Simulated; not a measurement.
# BrNi3, r2SCAN: a self-consistent calculation at fixed positions

Program: an electronic-structure code (development build), plane waves with its own PAW datasets. The cell is a known structure type with other elements put in, then strained and with its atoms displaced. It was generated, and needn't be a real material.

## Input

Lengths are in Å, energies in eV and positions fractional. Keys for the starting density, mixing and convergence are left out.

```yaml
crystal:
  lattice:
    - [-0.030325, 3.94453, 0.033187]
    - [4.015168, -0.030325, 0.036336]
    - [1.955232, 1.923136, -4.025588]
  atoms:
    - { symbol: Br, position: [0.860994, 0.968045, 0.03768] }
    - { symbol: Ni, position: [0.538301, 0.51804, 0.967206] }
    - { symbol: Ni, position: [0.890417, 0.210586, 0.423581] }
    - { symbol: Ni, position: [0.215661, 0.796024, 0.503827] }
kpoints:
  mp_grid: { grid: [5, 5, 5], shift: [0.0, 0.5, 0.0] }
magnetization:
  spin_polarized: false
scf:
  occupations: { method: fermi_dirac }
  lower_state_search: "off"
hamiltonian:
  pseudopotentials: { kind: paw }
  xc: r2scan
basis:
  ecutwfc: 500
```

## Result

- Free energy: -20325.0378 eV per cell, -5081.2595 eV per atom (its zero depends on the PAW datasets)
- Energy extrapolated to zero smearing: -20324.9231 eV per cell
- Valence electrons: 61
- k-points at the start of the run: 63
- Spin: not polarised

Electrons near each atom are the smooth valence density's integral over a sphere (radii in Å: Br 1.40, Ni 1.38). The spheres may overlap, only waves up to 11 Å⁻¹ are summed, and the values aren't ionic charges.

| Atom | Electrons |
|---|---|
| Br 1 | 6.22 |
| Ni 2 | 17.39 |
| Ni 3 | 17.53 |
| Ni 4 | 17.48 |

Long-wave Fourier components of the smooth valence density, as its integral over the cell times exp(-iG·r), in electrons:

| h k l | d, Å | Re | Im |
|---|---|---|---|
| 0 0 1 | 4.059 | -9.83 | -4.55 |
| 0 1 0 | 3.625 | -3.17 | 2.25 |
| 0 1 1 | 3.572 | -25.3 | -4.49 |
| 1 0 0 | 3.571 | 2.59 | 1.22 |
| 1 0 1 | 3.524 | -20.3 | 3.52 |
| 1 -1 0 | 2.835 | -2.06 | 5.41 |
| 1 1 1 | 2.792 | -11.4 | 3.11 |
| 1 1 0 | 2.327 | 33.0 | -10.7 |
| 1 -1 1 | 2.325 | 32.9 | -0.16 |
| 1 -1 -1 | 2.324 | 21.6 | -8.47 |
| 1 1 2 | 2.274 | 35.3 | 3.77 |
| 0 1 -1 | 2.263 | -10.2 | 4.29 |
| 1 0 -1 | 2.249 | -23.8 | 15.0 |
| 0 1 2 | 2.225 | 4.85 | 3.07 |

This state isn't known to be the ground state.
